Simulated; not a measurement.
# RbSbF3, r2SCAN: a self-consistent calculation at fixed positions

Program: an electronic-structure code (development build), plane waves with its own PAW datasets. The cell is a known structure type with other elements put in, then strained and with its atoms displaced. It was generated, and needn't be a real material.

## Input

Lengths are in Å, energies in eV and positions fractional. Keys for the starting density, mixing and convergence are left out.

```yaml
crystal:
  lattice:
    - [4.340787, -0.002143, 0.002342]
    - [-0.002143, 4.32902, -0.003158]
    - [0.002342, -0.003158, 4.336066]
  atoms:
    - { symbol: Rb, position: [0.989262, 0.00471, 0.029748] }
    - { symbol: Sb, position: [0.473674, 0.505995, 0.50626] }
    - { symbol: F, position: [0.984047, 0.502162, 0.498036] }
    - { symbol: F, position: [0.495928, 0.989154, 0.499063] }
    - { symbol: F, position: [0.496161, 0.474355, 0.998102] }
kpoints:
  mp_grid: { grid: [4, 4, 4], shift: [0.5, 0.5, 0.5] }
magnetization:
  spin_polarized: false
scf:
  occupations: { method: methfessel_paxton, width: 0.0198 }
  lower_state_search: "off"
hamiltonian:
  pseudopotentials: { kind: paw }
  xc: r2scan
basis:
  ecutwfc: 500
```

## Result

- Free energy: -12206.5763 eV per cell, -2441.3153 eV per atom (its zero depends on the PAW datasets)
- Energy extrapolated to zero smearing: -12206.5761 eV per cell
- Valence electrons: 45
- k-points at the start of the run: 32
- Spin: not polarised

Electrons near each atom are the smooth valence density's integral over a sphere (radii in Å: Rb 1.40, Sb 1.40, F 0.96). The spheres may overlap, only waves up to 11 Å⁻¹ are summed, and the values aren't ionic charges.

| Atom | Electrons |
|---|---|
| Rb 1 | 7.49 |
| Sb 2 | 13.25 |
| F 3 | 6.76 |
| F 4 | 6.76 |
| F 5 | 6.76 |

Long-wave Fourier components of the smooth valence density, as its integral over the cell times exp(-iG·r), in electrons:

| h k l | d, Å | Re | Im |
|---|---|---|---|
| 1 0 0 | 4.341 | -11.4 | -1.13 |
| 0 0 1 | 4.336 | -11.6 | -0.72 |
| 0 1 0 | 4.329 | -11.5 | -0.27 |
| 1 0 1 | 3.069 | 7.68 | -0.01 |
| 1 -1 0 | 3.067 | 7.51 | 1.06 |
| 1 0 -1 | 3.066 | 7.38 | 2.45 |
| 0 1 -1 | 3.066 | 7.75 | -0.63 |
| 1 1 0 | 3.064 | 7.60 | 1.36 |
| 0 1 1 | 3.061 | 7.65 | -2.96 |
| 1 -1 1 | 2.506 | 10.3 | -1.70 |
| 1 1 -1 | 2.502 | 10.2 | 1.07 |
| 1 1 1 | 2.502 | 10.2 | 0.78 |
| 1 -1 -1 | 2.502 | 10.4 | -1.38 |
| 2 0 0 | 2.170 | 21.4 | 3.74 |

This state isn't known to be the ground state.
